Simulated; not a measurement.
# PdCoO2, PBE +U: a self-consistent calculation at fixed positions

Program: an electronic-structure code (development build), plane waves with its own PAW datasets. The cell matches entry 4515175 of the Crystallography Open Database, at 1.024 times its volume per atom.

## Input

Lengths are in Å, energies in eV and positions fractional. Keys for the starting density, mixing and convergence are left out.

```yaml
crystal:
  lattice:
    - [1.433928, 2.483633, 0.0]
    - [-1.433928, 2.483633, 0.0]
    - [0.0, -1.655756, 6.00788]
  atoms:
    - { symbol: Pd, position: [0.0, 0.0, 0.0], spin: 1, spin_axis: [0.0, -0.26569, 0.96406] }
    - { symbol: Co, position: [0.5, 0.5, 0.5], spin: -3, spin_axis: [0.0, -0.26569, 0.96406] }
    - { symbol: O, position: [0.11215, 0.11215, 0.33645] }
    - { symbol: O, position: [0.88785, 0.88785, 0.66355] }
kpoints:
  mp_grid: { grid: [7, 7, 3], shift: [0.0, 0.0, 0.5] }
magnetization:
  noncollinear: true
  spin_orbit: false
scf:
  occupations: { method: methfessel_paxton, width: 0.0325 }
hamiltonian:
  pseudopotentials: { kind: paw }
  xc: pbe
  hubbard:
    projectors: all-electron-ortho-atomic
    sites: [{ species: Co, l: d, u_eff: 5.44 }]
basis:
  ecutwfc: 420
```

## Result

- Free energy: -13229.4447 eV per cell, -3307.3612 eV per atom (its zero depends on the PAW datasets)
- Energy extrapolated to zero smearing: -13229.4446 eV per cell
- Valence electrons: 47
- k-points at the start of the run: 44
- Spin: spinor wavefunctions
- Total spin moment of the cell: about (0.0, 0.1, -0.2) μB

Electrons near each atom are the smooth valence density's integral over a sphere (radii in Å: Pd 1.40, Co 1.39, O 0.95). The spheres may overlap, only waves up to 11 Å⁻¹ are summed, and the values aren't ionic charges. The spin moments are the program's own, under a smooth weight round each atom that overlaps its neighbours', so an atom can show some of a neighbour's spin and they needn't add up to the total.

| Atom | Electrons | Spin moment (x, y, z), μB |
|---|---|---|
| Pd 1 | 17.32 | 0.00, 0.04, -0.16 |
| Co 2 | 17.72 | 0.00, 0.01, -0.03 |
| O 3 | 5.72 | 0.00, 0.00, -0.01 |
| O 4 | 5.72 | 0.00, 0.00, -0.01 |

Eigenvalues of the Hubbard occupation matrices (spin and orbital together):

- Co 2 3d: 0.34 0.34 0.35 0.35 0.99 0.99 0.99 0.99 0.99 0.99

Long-wave Fourier components of the smooth valence density, as its integral over the cell times exp(-iG·r), in electrons:

| h k l | d, Å | Re | Im |
|---|---|---|---|
| 0 0 1 | 6.008 | -5.30 | 0.00 |
| 0 0 2 | 3.004 | 20.0 | 0.00 |
| 0 1 0 | 2.460 | 4.20 | 0.00 |
| 1 0 0 | 2.460 | 4.20 | 0.00 |
| 1 1 -1 | 2.460 | 4.20 | 0.00 |
| 0 1 -1 | 2.394 | 21.4 | 0.00 |
| 1 0 -1 | 2.394 | 21.4 | 0.00 |
| 1 1 0 | 2.394 | 21.4 | 0.00 |
| 0 1 1 | 2.175 | 12.2 | 0.00 |
| 1 0 1 | 2.175 | 12.2 | 0.00 |
| 1 1 -2 | 2.175 | 12.2 | 0.00 |
| 0 1 -2 | 2.045 | -7.78 | 0.00 |
| 1 0 -2 | 2.045 | -7.78 | 0.00 |
| 1 1 1 | 2.045 | -7.78 | 0.00 |

This state isn't known to be the ground state.
